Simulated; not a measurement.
# Sb2PtHf, PBE: a self-consistent calculation at fixed positions

Program: an electronic-structure code (development build), plane waves with its own PAW datasets. The cell is a known structure type with other elements put in, then strained and with its atoms displaced. It was generated, and needn't be a real material.

## Input

Lengths are in Å, energies in eV and positions fractional. Keys for the starting density, mixing and convergence are left out.

```yaml
crystal:
  lattice:
    - [-0.039681, 3.625552, 3.625349]
    - [3.602842, -0.021222, 3.60689]
    - [3.574728, 3.578979, 0.006892]
  atoms:
    - { symbol: Sb, position: [0.994127, 0.997753, 0.019774] }
    - { symbol: Sb, position: [0.760783, 0.737857, 0.747608] }
    - { symbol: Pt, position: [0.496445, 0.502782, 0.521849] }
    - { symbol: Hf, position: [0.252099, 0.237567, 0.252643] }
kpoints:
  mp_grid: { grid: [4, 4, 4], shift: [0.0, 0.0, 0.0] }
magnetization:
  spin_polarized: false
scf:
  occupations: { method: fermi_dirac, width: 0.0599 }
  lower_state_search: "off"
hamiltonian:
  pseudopotentials: { kind: paw }
  xc: pbe
basis:
  ecutwfc: 420
```

## Result

- Free energy: -41213.3738 eV per cell, -10303.3435 eV per atom (its zero depends on the PAW datasets)
- Energy extrapolated to zero smearing: -41213.3552 eV per cell
- Valence electrons: 74
- k-points at the start of the run: 36
- Spin: not polarised

Electrons near each atom are the smooth valence density's integral over a sphere (radii in Å: Sb 1.40, Pt 1.40, Hf 1.40). The spheres may overlap, only waves up to 11 Å⁻¹ are summed, and the values aren't ionic charges.

| Atom | Electrons |
|---|---|
| Sb 1 | 13.15 |
| Sb 2 | 12.97 |
| Pt 3 | 16.79 |
| Hf 4 | 23.68 |

Long-wave Fourier components of the smooth valence density, as its integral over the cell times exp(-iG·r), in electrons:

| h k l | d, Å | Re | Im |
|---|---|---|---|
| 1 0 0 | 4.210 | -2.20 | -9.46 |
| 0 1 0 | 4.182 | -1.89 | -9.10 |
| 1 1 1 | 4.149 | -3.31 | 10.5 |
| 0 0 1 | 4.138 | -3.09 | -8.98 |
| 1 1 0 | 3.613 | -6.50 | -0.76 |
| 1 0 1 | 3.612 | -6.63 | -1.24 |
| 0 1 1 | 3.608 | -6.66 | -5.21 |
| 1 -1 0 | 2.577 | 40.0 | -1.96 |
| 2 1 1 | 2.563 | 39.8 | -1.09 |
| 1 0 -1 | 2.557 | 39.6 | 2.11 |
| 1 2 1 | 2.549 | 39.4 | 0.87 |
| 0 1 -1 | 2.546 | 39.4 | 4.06 |
| 1 1 2 | 2.529 | 38.9 | -3.13 |
| 2 0 1 | 2.194 | -1.10 | 7.24 |

This state isn't known to be the ground state.
